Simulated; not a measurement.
# Mo2, PBE: a self-consistent calculation at fixed positions

Program: an electronic-structure code (development build), plane waves with its own PAW datasets. The cell matches entry 1534907 of the Crystallography Open Database, at 0.963 times its volume per atom.

## Input

Lengths are in Å, energies in eV and positions fractional. Keys for the starting density, mixing and convergence are left out.

```yaml
crystal:
  lattice:
    - [0.0, 3.97997979, 3.97997979]
    - [1.9899899, 0.0, 1.9899899]
    - [1.9899899, 1.9899899, 0.0]
  atoms:
    - { symbol: Mo, position: [0.0, 0.0, 0.0], spin: 2, spin_axis: [0.70711, 0.70711, 0.0] }
    - { symbol: Mo, position: [0.5, 0.0, 0.0], spin: 2, spin_axis: [0.70711, 0.70711, 0.0] }
kpoints:
  mp_grid: { grid: [4, 8, 8], shift: [0.5, 0.0, 0.0] }
magnetization:
  noncollinear: true
  spin_orbit: false
scf:
  occupations: { method: fermi_dirac }
hamiltonian:
  pseudopotentials: { kind: paw }
  xc: pbe
basis:
  ecutwfc: 420
```

## Result

- Free energy: -9911.2248 eV per cell, -4955.6124 eV per atom (its zero depends on the PAW datasets)
- Energy extrapolated to zero smearing: -9911.1799 eV per cell
- Valence electrons: 28
- k-points at the start of the run: 256 (the crystal's symmetry wasn't imposed)
- Spin: spinor wavefunctions, with every site's spin moment under 0.01 μB

Electrons near each atom are the smooth valence density's integral over a sphere (radii in Å: Mo 1.40). The spheres may overlap, only waves up to 11 Å⁻¹ are summed, and the values aren't ionic charges.

| Atom | Electrons |
|---|---|
| Mo 1 | 12.86 |
| Mo 2 | 12.86 |

Long-wave Fourier components of the smooth valence density, as its integral over the cell times exp(-iG·r), in electrons:

| h k l | d, Å | Re | Im |
|---|---|---|---|
| 0 0 1 | 2.298 | 10.9 | 0.00 |
| 0 1 0 | 2.298 | 10.9 | 0.00 |
| 2 1 1 | 2.298 | 10.9 | 0.00 |
| 2 0 0 | 2.298 | 10.9 | 0.00 |
| 0 1 1 | 1.990 | 8.52 | 0.00 |
| 2 0 1 | 1.990 | 8.52 | 0.00 |
| 2 1 0 | 1.990 | 8.52 | 0.00 |
| 0 1 -1 | 1.407 | 3.68 | 0.00 |
| 2 1 2 | 1.407 | 3.68 | 0.00 |
| 2 2 1 | 1.407 | 3.68 | 0.00 |
| 2 0 -1 | 1.407 | 3.68 | 0.00 |
| 2 -1 0 | 1.407 | 3.68 | 0.00 |
| 4 1 1 | 1.407 | 3.68 | 0.00 |
| 2 2 2 | 1.200 | 1.72 | 0.00 |

This state isn't known to be the ground state.
